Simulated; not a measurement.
# F6PdZn, r2SCAN: a self-consistent calculation at fixed positions

Program: an electronic-structure code (development build), plane waves with its own PAW datasets. The cell matches entry 1537400 of the Crystallography Open Database, at 1.049 times its volume per atom.

## Input

Lengths are in Å, energies in eV and positions fractional. Keys for the starting density, mixing and convergence are left out.

```yaml
crystal:
  lattice:
    - [2.514453, 4.355155, 0.0]
    - [-2.514453, 4.355155, 0.0]
    - [0.0, -2.903437, 4.636073]
  atoms:
    - { symbol: F, position: [0.244, 0.624, 0.775] }
    - { symbol: F, position: [0.907, 0.244, 0.775] }
    - { symbol: F, position: [0.624, 0.907, 0.775] }
    - { symbol: F, position: [0.756, 0.376, 0.225] }
    - { symbol: F, position: [0.093, 0.756, 0.225] }
    - { symbol: F, position: [0.376, 0.093, 0.225] }
    - { symbol: Pd, position: [0.0, 0.0, 0.0], spin: 1.0 }
    - { symbol: Zn, position: [0.5, 0.5, 0.5] }
kpoints:
  mp_grid: { grid: [4, 4, 4], shift: [0.0, 0.0, 0.0] }
magnetization:
  spin_polarized: true
scf:
  occupations: { method: cold, width: 0.1935 }
hamiltonian:
  pseudopotentials: { kind: paw }
  xc: r2scan
basis:
  ecutwfc: 500
```

## Result

- Free energy: -15167.4030 eV per cell, -1895.9254 eV per atom (its zero depends on the PAW datasets)
- Energy extrapolated to zero smearing: -15167.4030 eV per cell
- Valence electrons: 72
- k-points at the start of the run: 36 (the crystal's symmetry wasn't imposed)
- Spin: collinear, with every site's spin moment under 0.01 μB

Electrons near each atom are the smooth valence density's integral over a sphere (radii in Å: F 0.96, Pd 1.40, Zn 1.40). The spheres may overlap, only waves up to 11 Å⁻¹ are summed, and the values aren't ionic charges.

| Atom | Electrons |
|---|---|
| F 1 | 6.74 |
| F 2 | 6.74 |
| F 3 | 6.74 |
| F 4 | 6.74 |
| F 5 | 6.74 |
| F 6 | 6.74 |
| Pd 7 | 18.42 |
| Zn 8 | 11.06 |

Long-wave Fourier components of the smooth valence density, as its integral over the cell times exp(-iG·r), in electrons:

| h k l | d, Å | Re | Im |
|---|---|---|---|
| 0 0 1 | 4.636 | 10.5 | 0.00 |
| 0 1 0 | 4.156 | 6.15 | 0.00 |
| 1 0 0 | 4.156 | 6.15 | 0.00 |
| 1 1 -1 | 4.156 | 6.15 | 0.00 |
| 0 1 -1 | 3.691 | 25.2 | 0.00 |
| 1 0 -1 | 3.691 | 25.2 | 0.00 |
| 1 1 0 | 3.691 | 25.2 | 0.00 |
| 0 1 1 | 2.717 | 15.9 | 0.00 |
| 1 0 1 | 2.717 | 15.9 | 0.00 |
| 1 1 -2 | 2.717 | 15.9 | 0.00 |
| 1 -1 0 | 2.514 | 3.13 | 0.00 |
| 1 2 -1 | 2.514 | 3.13 | 0.00 |
| 2 1 -1 | 2.514 | 3.13 | 0.00 |
| 0 1 -2 | 2.344 | 1.01 | 0.00 |

This state isn't known to be the ground state.
